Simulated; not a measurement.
# Hg4Se4, a composed functional: a self-consistent calculation at fixed positions

Program: an electronic-structure code (development build), plane waves with its own PAW datasets. The cell is a known structure type with other elements put in, at an estimated volume, with no exact symmetry. It was generated, and needn't be a real material.

## Input

Lengths are in Å, energies in eV and positions fractional. Keys for the starting density, mixing and convergence are left out.

```yaml
crystal:
  lattice:
    - [-3.15730324, 6.06669233, 3.11823043]
    - [2.79669927, -3.26843515, 6.34603383]
    - [3.04422572, 3.08463824, -0.21566168]
  atoms:
    - { symbol: Hg, position: [0.026844, 0.981067, 0.986733] }
    - { symbol: Hg, position: [0.001454, 0.498211, 0.518835] }
    - { symbol: Hg, position: [0.503418, 0.742475, 0.749611] }
    - { symbol: Hg, position: [0.477822, 0.25325, 0.234657] }
    - { symbol: Se, position: [0.11233, 0.173775, 0.447464] }
    - { symbol: Se, position: [0.115615, 0.688685, 0.975442] }
    - { symbol: Se, position: [0.606374, 0.944415, 0.246478] }
    - { symbol: Se, position: [0.627449, 0.454399, 0.663797] }
kpoints:
  mp_grid: { grid: [3, 3, 4], shift: [0.5, 0.5, 0.5] }
magnetization:
  spin_polarized: false
scf:
  occupations: { method: fermi_dirac }
  lower_state_search: "off"
hamiltonian:
  pseudopotentials: { kind: paw }
  xc:
    exchange: { pbe: { weight: 1.0, kappa: 1.081, mu: 0.1593 } }
    correlation: pbe
basis:
  ecutwfc: 420
```

## Result

- Free energy: -76627.8948 eV per cell, -9578.4868 eV per atom (its zero depends on the PAW datasets)
- Energy extrapolated to zero smearing: -76627.8923 eV per cell
- Valence electrons: 144
- k-points at the start of the run: 18
- Spin: not polarised

Electrons near each atom are the smooth valence density's integral over a sphere (radii in Å: Hg 1.40, Se 1.40). The spheres may overlap, only waves up to 11 Å⁻¹ are summed, and the values aren't ionic charges.

| Atom | Electrons |
|---|---|
| Hg 1 | 18.64 |
| Hg 2 | 18.56 |
| Hg 3 | 18.59 |
| Hg 4 | 18.53 |
| Se 5 | 15.00 |
| Se 6 | 15.07 |
| Se 7 | 14.92 |
| Se 8 | 15.02 |

Long-wave Fourier components of the smooth valence density, as its integral over the cell times exp(-iG·r), in electrons:

| h k l | d, Å | Re | Im |
|---|---|---|---|
| 0 1 0 | 7.565 | -0.37 | 3.45 |
| 1 0 0 | 7.193 | 0.25 | -4.93 |
| 1 -1 0 | 5.609 | 2.74 | -5.74 |
| 1 1 0 | 4.891 | -1.16 | -3.82 |
| 0 0 1 | 4.186 | -4.33 | -0.92 |
| 1 0 1 | 4.087 | -0.49 | -4.11 |
| 1 -1 1 | 3.804 | -2.57 | -5.69 |
| 0 2 0 | 3.783 | 3.53 | -1.07 |
| 0 1 -1 | 3.744 | 52.4 | 49.1 |
| 2 0 0 | 3.597 | 61.2 | -49.2 |
| 0 1 1 | 3.587 | -1.99 | -1.18 |
| 1 -2 0 | 3.553 | 50.4 | 42.3 |
| 2 -1 0 | 3.435 | -4.61 | -7.31 |
| 1 1 1 | 3.419 | 58.6 | 48.3 |

This state isn't known to be the ground state.
